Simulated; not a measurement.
# Ni2Si2La, r2SCAN with spin-orbit coupling: a self-consistent calculation at fixed positions

Program: an electronic-structure code (development build), plane waves with its own PAW datasets. The cell is a known structure type with other elements put in, then strained and with its atoms displaced. It was generated, and needn't be a real material.

## Input

Lengths are in Å, energies in eV and positions fractional. Keys for the starting density, mixing and convergence are left out.

```yaml
crystal:
  lattice:
    - [0.017655, 4.065034, 0.071616]
    - [4.037143, 0.017655, -0.056689]
    - [2.097617, 1.952638, -5.060759]
  atoms:
    - { symbol: Ni, position: [0.726222, 0.355502, 0.42537] }
    - { symbol: Ni, position: [0.305202, 0.807001, 0.496192] }
    - { symbol: Si, position: [0.387131, 0.426402, 0.246405] }
    - { symbol: Si, position: [0.550502, 0.655505, 0.738913] }
    - { symbol: La, position: [0.037823, 0.953337, 0.003594] }
kpoints:
  mp_grid: { grid: [5, 5, 4], shift: [0.0, 0.5, 0.0] }
magnetization:
  noncollinear: true
  spin_orbit: true
scf:
  occupations: { method: fermi_dirac, width: 0.0543 }
hamiltonian:
  pseudopotentials: { kind: paw_fr }
  xc: r2scan
basis:
  ecutwfc: 500
```

## Result

- Free energy: -19216.7246 eV per cell, -3843.3449 eV per atom (its zero depends on the PAW datasets)
- Energy extrapolated to zero smearing: -19216.7095 eV per cell
- Valence electrons: 55
- k-points at the start of the run: 51
- Spin: spinor wavefunctions, with every site's spin moment under 0.01 μB

Electrons near each atom are the smooth valence density's integral over a sphere (radii in Å: Ni 1.38, Si 1.40, La 1.40). The spheres may overlap, only waves up to 11 Å⁻¹ are summed, and the values aren't ionic charges.

| Atom | Electrons |
|---|---|
| Ni 1 | 18.12 |
| Ni 2 | 18.15 |
| Si 3 | 4.16 |
| Si 4 | 4.07 |
| La 5 | 8.38 |

Long-wave Fourier components of the smooth valence density, as its integral over the cell times exp(-iG·r), in electrons:

| h k l | d, Å | Re | Im |
|---|---|---|---|
| 0 0 1 | 5.064 | -23.4 | -7.91 |
| 1 0 0 | 3.818 | -5.06 | -1.29 |
| 0 1 1 | 3.786 | 1.07 | 2.63 |
| 1 0 1 | 3.726 | 17.2 | 0.16 |
| 0 1 0 | 3.713 | -1.31 | 4.56 |
| 1 1 1 | 2.877 | -18.3 | 9.14 |
| 1 -1 0 | 2.850 | -17.8 | -10.8 |
| 1 0 -1 | 2.643 | 4.33 | -0.81 |
| 0 1 2 | 2.626 | 11.5 | 0.48 |
| 0 1 -1 | 2.554 | 10.2 | -5.70 |
| 1 0 2 | 2.553 | -11.1 | -6.67 |
| 1 -1 -1 | 2.532 | 26.8 | 2.84 |
| 0 0 2 | 2.532 | 21.3 | 10.3 |
| 1 1 0 | 2.507 | 23.3 | -14.0 |

This state isn't known to be the ground state.
